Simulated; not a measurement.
# Bi4Au2, a composed functional: a self-consistent calculation at fixed positions

Program: an electronic-structure code (development build), plane waves with its own PAW datasets. The cell is a known structure type with other elements put in, at an estimated volume, with no exact symmetry. It was generated, and needn't be a real material.

## Input

Lengths are in Å, energies in eV and positions fractional. Keys for the starting density, mixing and convergence are left out.

```yaml
crystal:
  lattice:
    - [-0.05616566, 4.29012008, -0.02451195]
    - [6.67889257, -2.22924214, 0.111348]
    - [1.20223279, 0.01558327, -5.55587391]
  atoms:
    - { symbol: Bi, position: [0.146089, 0.362208, 0.776588] }
    - { symbol: Bi, position: [0.735499, 0.675754, 0.285508] }
    - { symbol: Bi, position: [0.574898, 0.099862, 0.288776] }
    - { symbol: Bi, position: [0.444513, 0.896054, 0.835304] }
    - { symbol: Au, position: [0.245885, 0.428009, 0.221929] }
    - { symbol: Au, position: [0.837716, 0.555574, 0.802001] }
kpoints:
  mp_grid: { grid: [5, 3, 3], shift: [0.0, 0.5, 0.5] }
magnetization:
  spin_polarized: false
scf:
  occupations: { method: fermi_dirac }
  lower_state_search: "off"
hamiltonian:
  pseudopotentials: { kind: paw }
  xc: { exchange: { rpw86: 0.81, b88: 0.19 }, correlation: pbesol }
basis:
  ecutwfc: 420
```

## Result

- Free energy: -76433.6199 eV per cell, -12738.9367 eV per atom (its zero depends on the PAW datasets)
- Energy extrapolated to zero smearing: -76433.5719 eV per cell
- Valence electrons: 98
- k-points at the start of the run: 23
- Spin: not polarised

Electrons near each atom are the smooth valence density's integral over a sphere (radii in Å: Bi 1.40, Au 1.40). The spheres may overlap, only waves up to 11 Å⁻¹ are summed, and the values aren't ionic charges.

| Atom | Electrons |
|---|---|
| Bi 1 | 13.28 |
| Bi 2 | 13.07 |
| Bi 3 | 12.83 |
| Bi 4 | 12.82 |
| Au 5 | 18.18 |
| Au 6 | 18.28 |

Long-wave Fourier components of the smooth valence density, as its integral over the cell times exp(-iG·r), in electrons:

| h k l | d, Å | Re | Im |
|---|---|---|---|
| 0 1 0 | 6.519 | -24.7 | 0.32 |
| 0 0 1 | 5.573 | 10.7 | -1.86 |
| 0 1 1 | 4.721 | -10.5 | -1.52 |
| 1 -1 0 | 4.108 | -5.16 | 6.75 |
| 1 0 0 | 4.041 | -5.48 | 1.04 |
| 0 1 -1 | 3.876 | 0.89 | 4.79 |
| 1 -1 -1 | 3.391 | -11.8 | 14.6 |
| 1 0 1 | 3.389 | -0.10 | 8.34 |
| 0 2 0 | 3.260 | 15.8 | 3.52 |
| 1 -1 1 | 3.228 | 4.55 | -10.4 |
| 1 0 -1 | 3.166 | 2.10 | -16.1 |
| 1 -2 0 | 3.096 | -34.6 | -4.04 |
| 0 2 1 | 3.092 | -6.34 | 12.0 |
| 1 1 0 | 3.012 | -37.1 | -0.17 |

This state isn't known to be the ground state.
